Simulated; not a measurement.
# Ni3Ga3As3, PBE: a self-consistent calculation at fixed positions

Program: an electronic-structure code (development build), plane waves with its own PAW datasets. The cell is a known structure type with other elements put in, then strained and with its atoms displaced. It was generated, and needn't be a real material.

## Input

Lengths are in Å, energies in eV and positions fractional. Keys for the starting density, mixing and convergence are left out.

```yaml
crystal:
  lattice:
    - [6.740522, 0.052767, 0.028988]
    - [-3.324563, 5.87455, 0.000936]
    - [0.016079, 0.009883, 3.647993]
  atoms:
    - { symbol: Ni, position: [0.588187, 0.00555, 0.503225] }
    - { symbol: Ni, position: [0.413505, 0.418382, 0.51762] }
    - { symbol: Ni, position: [0.003235, 0.59774, 0.515949] }
    - { symbol: Ga, position: [0.254903, 0.006188, 0.992957] }
    - { symbol: Ga, position: [0.738094, 0.739629, 0.002018] }
    - { symbol: Ga, position: [0.004062, 0.248844, 0.008556] }
    - { symbol: As, position: [0.003154, 0.008883, 0.509453] }
    - { symbol: As, position: [0.327539, 0.671424, 0.002358] }
    - { symbol: As, position: [0.660166, 0.32478, 0.002221] }
kpoints:
  mp_grid: { grid: [3, 3, 5], shift: [0.5, 0.0, 0.5] }
magnetization:
  spin_polarized: false
scf:
  occupations: { method: fermi_dirac }
  lower_state_search: "off"
hamiltonian:
  pseudopotentials: { kind: paw }
  xc: pbe
basis:
  ecutwfc: 420
```

## Result

- Free energy: -43433.7897 eV per cell, -4825.9766 eV per atom (its zero depends on the PAW datasets)
- Energy extrapolated to zero smearing: -43433.6820 eV per cell
- Valence electrons: 138
- k-points at the start of the run: 23
- Spin: not polarised

Electrons near each atom are the smooth valence density's integral over a sphere (radii in Å: Ni 1.38, Ga 1.40, As 1.40). The spheres may overlap, only waves up to 11 Å⁻¹ are summed, and the values aren't ionic charges.

| Atom | Electrons |
|---|---|
| Ni 1 | 17.34 |
| Ni 2 | 17.31 |
| Ni 3 | 17.30 |
| Ga 4 | 12.22 |
| Ga 5 | 12.12 |
| Ga 6 | 12.20 |
| As 7 | 14.40 |
| As 8 | 14.12 |
| As 9 | 14.11 |

Long-wave Fourier components of the smooth valence density, as its integral over the cell times exp(-iG·r), in electrons:

| h k l | d, Å | Re | Im |
|---|---|---|---|
| 0 1 0 | 5.900 | 0.39 | -0.52 |
| 1 0 0 | 5.892 | -1.44 | -1.28 |
| 1 -1 0 | 5.814 | -0.46 | -0.34 |
| 0 0 1 | 3.648 | -3.09 | 3.55 |
| 1 1 0 | 3.421 | 5.55 | 8.71 |
| 1 -2 0 | 3.374 | 2.20 | 9.20 |
| 2 -1 0 | 3.370 | 5.15 | -7.18 |
| 1 0 1 | 3.116 | -1.32 | -0.23 |
| 0 1 1 | 3.110 | -1.99 | -1.64 |
| 1 -1 1 | 3.097 | -0.39 | 0.61 |
| 0 1 -1 | 3.095 | -1.26 | 0.43 |
| 1 0 -1 | 3.087 | -3.66 | -0.42 |
| 1 -1 -1 | 3.083 | -3.33 | -0.94 |
| 0 2 0 | 2.950 | 14.6 | -5.50 |

This state isn't known to be the ground state.
